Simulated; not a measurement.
# Ni4Tb2P4, r2SCAN: a self-consistent calculation at fixed positions

Program: an electronic-structure code (development build), plane waves with its own PAW datasets. The cell matches entry 1539029 of the Crystallography Open Database, at 0.975 times its volume per atom.

## Input

Lengths are in Å, energies in eV and positions fractional. Keys for the starting density, mixing and convergence are left out.

```yaml
crystal:
  lattice:
    - [0.0, 0.0, 9.28354524]
    - [-3.83728465, 3.83728465, 0.0]
    - [1.91864232, 1.91864232, -4.64177262]
  symmetry: { detect: false, time_reversal: true }
  atoms:
    - { symbol: Ni, position: [0.0, 0.75, 0.5], spin: 2.0 }
    - { symbol: Ni, position: [0.5, 0.25, 0.5], spin: 2.0 }
    - { symbol: Ni, position: [0.0, 0.25, 0.5], spin: 2.0 }
    - { symbol: Ni, position: [0.5, 0.75, 0.5], spin: 2.0 }
    - { symbol: Tb, position: [0.0, 0.0, 0.0], spin: 6.0 }
    - { symbol: Tb, position: [0.5, 0.5, 0.0], spin: 6.0 }
    - { symbol: P, position: [0.376, 0.0, 0.0] }
    - { symbol: P, position: [0.876, 0.5, 0.0] }
    - { symbol: P, position: [0.124, 0.5, 0.0] }
    - { symbol: P, position: [0.624, 0.0, 0.0] }
kpoints:
  mp_grid: { grid: [4, 4, 7], shift: [0.5, 0.0, 0.0] }
magnetization:
  spin_polarized: true
scf:
  occupations: { method: fermi_dirac, width: 0.01 }
  lower_state_search: "off"
hamiltonian:
  pseudopotentials: { kind: paw }
  xc: r2scan
basis:
  ecutwfc: 500
```

## Result

- Free energy: -46342.5108 eV per cell, -4634.2511 eV per atom (its zero depends on the PAW datasets)
- Energy extrapolated to zero smearing: -46342.5103 eV per cell
- Valence electrons: 130
- k-points at the start of the run: 56
- Spin: collinear
- Total spin moment of the cell: about 12.0 μB

Electrons near each atom are the smooth valence density's integral over a sphere (radii in Å: Ni 1.38, Tb 1.40, P 1.39). The spheres may overlap, only waves up to 11 Å⁻¹ are summed, and the values aren't ionic charges. The spin moments are the program's own, from other spheres that don't overlap.

| Atom | Electrons | Spin moment, μB |
|---|---|---|
| Ni 1 | 18.37 | 0.00 |
| Ni 2 | 18.37 | 0.00 |
| Ni 3 | 18.37 | 0.00 |
| Ni 4 | 18.37 | 0.00 |
| Tb 5 | 16.90 | 5.98 |
| Tb 6 | 16.90 | 5.98 |
| P 7 | 5.17 | -0.02 |
| P 8 | 5.17 | -0.02 |
| P 9 | 5.17 | -0.02 |
| P 10 | 5.17 | -0.02 |

Long-wave Fourier components of the smooth valence density, as its integral over the cell times exp(-iG·r), in electrons:

| h k l | d, Å | Re | Im |
|---|---|---|---|
| 2 0 -1 | 4.642 | -33.5 | 0.00 |
| 1 1 0 | 3.546 | 19.1 | 0.00 |
| 1 1 -1 | 3.546 | 19.1 | 0.00 |
| 1 -1 0 | 3.546 | 19.1 | 0.00 |
| 1 -1 -1 | 3.546 | 19.1 | 0.00 |
| 0 2 0 | 2.713 | -25.4 | 0.00 |
| 0 0 1 | 2.713 | -25.4 | 0.00 |
| 3 1 -2 | 2.409 | 21.5 | 0.00 |
| 3 1 -1 | 2.409 | 21.5 | 0.00 |
| 3 -1 -2 | 2.409 | 21.5 | 0.00 |
| 3 -1 -1 | 2.409 | 21.5 | 0.00 |
| 2 2 -1 | 2.342 | 65.7 | 0.00 |
| 2 -2 -1 | 2.342 | 65.7 | 0.00 |
| 2 0 0 | 2.342 | 65.7 | 0.00 |

This state isn't known to be the ground state. An open f shell has many self-consistent states, and a run often ends in a higher one.
